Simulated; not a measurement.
# Gd2Hg2, r2SCAN: a self-consistent calculation at fixed positions

Program: an electronic-structure code (development build), plane waves with its own PAW datasets. The cell is strained, with displaced atoms. It was generated, and needn't be a real material.

## Input

Lengths are in Å, energies in eV and positions fractional. Keys for the starting density, mixing and convergence are left out.

```yaml
crystal:
  lattice:
    - [3.576921, 0.043863, -3.698022]
    - [0.038594, 3.607193, -0.005269]
    - [3.591923, 0.033325, 3.713025]
  atoms:
    - { symbol: Gd, position: [0.00916, 0.987601, 0.986673] }
    - { symbol: Gd, position: [0.42593, 0.008943, 0.574014] }
    - { symbol: Hg, position: [0.013634, 0.462372, 0.504526] }
    - { symbol: Hg, position: [0.506516, 0.525914, 0.965328] }
kpoints:
  mp_grid: { grid: [4, 5, 4], shift: [0.5, 0.0, 0.5] }
magnetization:
  spin_polarized: false
scf:
  occupations: { method: gaussian, width: 0.1268 }
  lower_state_search: standard
hamiltonian:
  pseudopotentials: { kind: paw }
  xc: r2scan
basis:
  ecutwfc: 500
```

## Result

- Free energy: -46333.0235 eV per cell, -11583.2559 eV per atom (its zero depends on the PAW datasets)
- Energy extrapolated to zero smearing: -46333.0016 eV per cell
- Valence electrons: 76
- k-points at the start of the run: 40
- Spin: not polarised

Electrons near each atom are the smooth valence density's integral over a sphere (radii in Å: Gd 1.40, Hg 1.40). The spheres may overlap, only waves up to 11 Å⁻¹ are summed, and the values aren't ionic charges.

| Atom | Electrons |
|---|---|
| Gd 1 | 15.95 |
| Gd 2 | 16.11 |
| Hg 3 | 18.84 |
| Hg 4 | 18.86 |

Long-wave Fourier components of the smooth valence density, as the integral over the cell of the density times exp(-iG·r), in electrons:

| h k l | d, Å | Re | Im |
|---|---|---|---|
| 0 0 1 | 5.163 | 1.11 | 11.9 |
| 1 0 0 | 5.141 | 1.48 | -8.15 |
| 1 0 -1 | 3.705 | -9.12 | 12.8 |
| 0 1 0 | 3.607 | -3.90 | -0.78 |
| 1 0 1 | 3.584 | -4.14 | -0.57 |
| 1 1 0 | 2.977 | 0.73 | -8.33 |
| 0 1 1 | 2.975 | 1.00 | 8.81 |
| 0 1 -1 | 2.938 | 1.31 | 3.64 |
| 1 -1 0 | 2.929 | 1.81 | -1.13 |
| 1 1 -1 | 2.588 | 35.6 | 3.94 |
| 0 0 2 | 2.581 | 35.0 | -1.85 |
| 1 -1 -1 | 2.581 | 35.1 | 1.45 |
| 2 0 0 | 2.571 | 35.8 | 3.54 |
| 1 1 1 | 2.570 | 39.6 | 1.90 |

This state isn't known to be the ground state. Spin polarisation was switched off, and a magnetic state may lie much lower.
